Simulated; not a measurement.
# CaTiF3, LDA with spin-orbit coupling: a self-consistent calculation at fixed positions

Program: an electronic-structure code (development build), plane waves with its own PAW datasets. The cell is a known structure type with other elements put in, at an estimated volume. It was generated, and needn't be a real material.

## Input

Lengths are in Å, energies in eV and positions fractional. Keys for the starting density, mixing and convergence are left out.

```yaml
crystal:
  lattice:
    - [3.931755, 0.0, 0.0]
    - [0.0, 3.931755, 0.0]
    - [0.0, 0.0, 3.931755]
  atoms:
    - { symbol: Ca, position: [0.0, 0.0, 0.0] }
    - { symbol: Ti, position: [0.5, 0.5, 0.5], spin: 1, spin_axis: [0.0, 0.0, 1.0] }
    - { symbol: F, position: [0.5, 0.5, 0.0] }
    - { symbol: F, position: [0.0, 0.5, 0.5] }
    - { symbol: F, position: [0.5, 0.0, 0.5] }
kpoints:
  mp_grid: { grid: [5, 5, 5], shift: [0.5, 0.5, 0.5] }
magnetization:
  noncollinear: true
  spin_orbit: true
scf:
  occupations: { method: methfessel_paxton, width: 0.2492 }
hamiltonian:
  pseudopotentials: { kind: paw_fr }
  xc: lda
basis:
  ecutwfc: 420
```

## Result

- Free energy: -6607.8919 eV per cell, -1321.5784 eV per atom (its zero depends on the PAW datasets)
- Energy extrapolated to zero smearing: -6607.8912 eV per cell
- Valence electrons: 43
- k-points at the start of the run: 18
- Spin: spinor wavefunctions
- Total spin moment of the cell: about (0.0, 0.0, 2.1) μB

Electrons near each atom are the smooth valence density's integral over a sphere (radii in Å: Ca 1.40, Ti 1.40, F 0.96). The spheres may overlap, only waves up to 11 Å⁻¹ are summed, and the values aren't ionic charges. The spin moments are the program's own, under a smooth weight round each atom that overlaps its neighbours', so an atom can show some of a neighbour's spin and they needn't add up to the total.

| Atom | Electrons | Spin moment (x, y, z), μB |
|---|---|---|
| Ca 1 | 8.48 | 0.00, 0.00, 0.11 |
| Ti 2 | 12.10 | 0.00, 0.00, 1.36 |
| F 3 | 6.76 | 0.00, 0.00, 0.24 |
| F 4 | 6.76 | 0.00, 0.00, 0.24 |
| F 5 | 6.76 | 0.00, 0.00, 0.24 |

Long-wave Fourier components of the smooth valence density, as its integral over the cell times exp(-iG·r), in electrons:

| h k l | d, Å | Re | Im |
|---|---|---|---|
| 0 0 1 | 3.932 | -8.05 | 0.00 |
| 0 1 0 | 3.932 | -8.05 | 0.00 |
| 1 0 0 | 3.932 | -8.05 | 0.00 |
| 0 1 1 | 2.780 | 7.05 | 0.00 |
| 0 1 -1 | 2.780 | 7.05 | 0.00 |
| 1 0 1 | 2.780 | 7.05 | 0.00 |
| 1 0 -1 | 2.780 | 7.05 | 0.00 |
| 1 1 0 | 2.780 | 7.05 | 0.00 |
| 1 -1 0 | 2.780 | 7.05 | 0.00 |
| 1 1 1 | 2.270 | 12.0 | 0.00 |
| 1 1 -1 | 2.270 | 12.0 | 0.00 |
| 1 -1 1 | 2.270 | 12.0 | 0.00 |
| 1 -1 -1 | 2.270 | 12.0 | 0.00 |
| 0 0 2 | 1.966 | 20.0 | 0.00 |

This state isn't known to be the ground state.
